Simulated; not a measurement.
# PtCoF6, r2SCAN: a self-consistent calculation at fixed positions

Program: an electronic-structure code (development build), plane waves with its own PAW datasets. The cell is strained, with displaced atoms. It was generated, and needn't be a real material.

## Input

Lengths are in Å, energies in eV and positions fractional. Keys for the starting density, mixing and convergence are left out.

```yaml
crystal:
  lattice:
    - [4.962742, -0.002145, -0.041957]
    - [-2.483229, 4.31234, 0.011514]
    - [-0.03739, -2.884237, 4.575395]
  atoms:
    - { symbol: Pt, position: [0.00591, 0.04239, 0.012946] }
    - { symbol: Co, position: [0.459418, 0.938655, 0.53416] }
    - { symbol: F, position: [0.267111, 0.917662, 0.734979] }
    - { symbol: F, position: [0.894273, 0.132727, 0.754889] }
    - { symbol: F, position: [0.694088, 0.523931, 0.78279] }
    - { symbol: F, position: [0.750797, 0.119899, 0.270681] }
    - { symbol: F, position: [0.184651, 0.876036, 0.268827] }
    - { symbol: F, position: [0.320608, 0.44096, 0.218721] }
kpoints:
  mp_grid: { grid: [5, 5, 4], shift: [0.0, 0.5, 0.5] }
magnetization:
  spin_polarized: true
scf:
  occupations: { method: fermi_dirac }
hamiltonian:
  pseudopotentials: { kind: paw }
  xc: r2scan
basis:
  ecutwfc: 500
```

## Result

- Free energy: -22516.2273 eV per cell, -2814.5284 eV per atom (its zero depends on the PAW datasets)
- Energy extrapolated to zero smearing: -22516.2068 eV per cell
- Valence electrons: 77
- k-points at the start of the run: 50
- Spin: collinear
- Total spin moment of the cell: about 3.0 μB

Electrons near each atom are the smooth valence density's integral over a sphere (radii in Å: Pt 1.40, Co 1.39, F 0.96). The spheres may overlap, only waves up to 11 Å⁻¹ are summed, and the values aren't ionic charges. The spin moments are the program's own, from other spheres that don't overlap.

| Atom | Electrons | Spin moment, μB |
|---|---|---|
| Pt 1 | 18.82 | -0.05 |
| Co 2 | 18.94 | 2.18 |
| F 3 | 7.14 | 0.14 |
| F 4 | 6.86 | 0.03 |
| F 5 | 6.81 | 0.03 |
| F 6 | 6.74 | 0.01 |
| F 7 | 6.77 | 0.07 |
| F 8 | 7.25 | 0.05 |

Long-wave Fourier components of the smooth valence density, as the integral over the cell of the density times exp(-iG·r), in electrons:

| h k l | d, Å | Re | Im |
|---|---|---|---|
| 0 0 1 | 4.569 | 0.36 | 1.96 |
| 1 -1 0 | 4.120 | -3.13 | 3.42 |
| 0 1 -1 | 4.118 | -0.99 | -11.0 |
| 1 0 0 | 4.082 | 1.58 | -5.46 |
| 1 0 -1 | 3.670 | 31.4 | 5.19 |
| 0 1 0 | 3.642 | 30.4 | -0.76 |
| 1 -1 1 | 3.624 | 33.9 | -0.47 |
| 1 -1 -1 | 2.697 | 17.1 | 2.88 |
| 0 1 -2 | 2.688 | 12.0 | 8.76 |
| 1 0 1 | 2.658 | 13.2 | 1.79 |
| 1 -2 1 | 2.488 | 7.57 | 0.03 |
| 1 1 -1 | 2.486 | -1.18 | 7.18 |
| 2 -1 0 | 2.481 | 9.64 | 5.95 |
| 1 0 -2 | 2.329 | 2.67 | -5.54 |

This state isn't known to be the ground state.
